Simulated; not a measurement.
# C4O4, PBE: a self-consistent calculation at fixed positions

Program: an electronic-structure code (development build), plane waves with its own PAW datasets. The cell matches entry 1010305 of the Crystallography Open Database, at 1.000 times its volume per atom.

## Input

Lengths are in Å, energies in eV and positions fractional. Keys for the starting density, mixing and convergence are left out.

```yaml
crystal:
  lattice:
    - [5.63, 0.0, 0.0]
    - [0.0, 5.63, 0.0]
    - [0.0, 0.0, 5.63]
  atoms:
    - { symbol: C, position: [0.958, 0.958, 0.958] }
    - { symbol: C, position: [0.542, 0.042, 0.458] }
    - { symbol: C, position: [0.458, 0.542, 0.042] }
    - { symbol: C, position: [0.042, 0.458, 0.542] }
    - { symbol: O, position: [0.067, 0.067, 0.067] }
    - { symbol: O, position: [0.433, 0.933, 0.567] }
    - { symbol: O, position: [0.567, 0.433, 0.933] }
    - { symbol: O, position: [0.933, 0.567, 0.433] }
kpoints:
  mp_grid: { grid: [3, 3, 3], shift: [0.0, 0.0, 0.0] }
magnetization:
  spin_polarized: false
scf:
  occupations: { method: fermi_dirac }
  lower_state_search: "off"
hamiltonian:
  pseudopotentials: { kind: paw }
  xc: pbe
basis:
  ecutwfc: 420
```

## Result

- Free energy: -3265.0971 eV per cell, -408.1371 eV per atom (its zero depends on the PAW datasets)
- Energy extrapolated to zero smearing: -3265.0971 eV per cell
- Valence electrons: 40
- k-points at the start of the run: 4
- Spin: not polarised

Electrons near each atom are the smooth valence density's integral over a sphere (radii in Å: C 1.06, O 0.95). The spheres may overlap, only waves up to 11 Å⁻¹ are summed, and the values aren't ionic charges.

| Atom | Electrons |
|---|---|
| C 1 | 5.15 |
| C 2 | 5.15 |
| C 3 | 5.15 |
| C 4 | 5.15 |
| O 5 | 6.13 |
| O 6 | 6.13 |
| O 7 | 6.13 |
| O 8 | 6.13 |

Long-wave Fourier components of the smooth valence density, as its integral over the cell times exp(-iG·r), in electrons:

| h k l | d, Å | Re | Im |
|---|---|---|---|
| 0 1 1 | 3.981 | 0.00 | -4.43 |
| 0 1 -1 | 3.981 | 0.00 | -4.43 |
| 1 0 1 | 3.981 | 0.00 | -4.43 |
| 1 0 -1 | 3.981 | 0.00 | 4.43 |
| 1 1 0 | 3.981 | 0.00 | -4.43 |
| 1 -1 0 | 3.981 | 0.00 | -4.43 |
| 1 1 1 | 3.251 | 22.2 | 0.93 |
| 1 1 -1 | 3.251 | 22.2 | -0.93 |
| 1 -1 1 | 3.251 | 22.2 | -0.93 |
| 1 -1 -1 | 3.251 | 22.2 | 0.93 |
| 0 0 2 | 2.815 | 17.9 | 0.00 |
| 0 2 0 | 2.815 | 17.9 | 0.00 |
| 2 0 0 | 2.815 | 17.9 | 0.00 |
| 0 1 2 | 2.518 | 0.00 | -6.76 |

This state isn't known to be the ground state.
